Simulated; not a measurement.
# Os2B2, r2SCAN: a self-consistent calculation at fixed positions

Program: an electronic-structure code (development build), plane waves with its own PAW datasets. The cell is a known structure type with other elements put in, at an estimated volume. It was generated, and needn't be a real material.

## Input

Lengths are in Å, energies in eV and positions fractional. Keys for the starting density, mixing and convergence are left out.

```yaml
crystal:
  lattice:
    - [3.09960486, 0.0, 0.0]
    - [1.54980193, -3.91874819, 0.0]
    - [0.0, 0.0, -3.14305231]
  atoms:
    - { symbol: Os, position: [0.146, 0.708, 0.75] }
    - { symbol: Os, position: [0.854, 0.292, 0.25] }
    - { symbol: B, position: [0.44, 0.12, 0.75] }
    - { symbol: B, position: [0.56, 0.88, 0.25] }
kpoints:
  mp_grid: { grid: [6, 5, 6], shift: [0.0, 0.5, 0.5] }
magnetization:
  spin_polarized: false
scf:
  occupations: { method: fermi_dirac }
  lower_state_search: "off"
hamiltonian:
  pseudopotentials: { kind: paw }
  xc: r2scan
basis:
  ecutwfc: 500
```

## Result

- Free energy: -23107.0954 eV per cell, -5776.7738 eV per atom (its zero depends on the PAW datasets)
- Energy extrapolated to zero smearing: -23107.0443 eV per cell
- Valence electrons: 38
- k-points at the start of the run: 48
- Spin: not polarised

Electrons near each atom are the smooth valence density's integral over a sphere (radii in Å: Os 1.40, B 1.15). The spheres may overlap, only waves up to 11 Å⁻¹ are summed, and the values aren't ionic charges.

| Atom | Electrons |
|---|---|
| Os 1 | 15.42 |
| Os 2 | 15.42 |
| B 3 | 3.48 |
| B 4 | 3.48 |

Long-wave Fourier components of the smooth valence density, as the integral over the cell of the density times exp(-iG·r), in electrons:

| h k l | d, Å | Re | Im |
|---|---|---|---|
| 0 1 0 | 3.919 | -3.18 | 0.00 |
| 1 0 0 | 2.882 | 8.26 | 0.00 |
| 1 1 0 | 2.882 | 8.26 | 0.00 |
| 0 1 1 | 2.452 | -12.5 | 0.00 |
| 0 1 -1 | 2.452 | 12.5 | 0.00 |
| 1 0 1 | 2.124 | 9.51 | 0.00 |
| 1 0 -1 | 2.124 | -9.51 | 0.00 |
| 1 1 1 | 2.124 | -9.51 | 0.00 |
| 1 1 -1 | 2.124 | 9.51 | 0.00 |
| 1 -1 0 | 1.998 | -9.85 | 0.00 |
| 1 2 0 | 1.998 | -9.85 | 0.00 |
| 0 2 0 | 1.959 | -8.47 | 0.00 |
| 1 -1 1 | 1.686 | 2.98 | 0.00 |
| 1 -1 -1 | 1.686 | -2.98 | 0.00 |

This state isn't known to be the ground state.
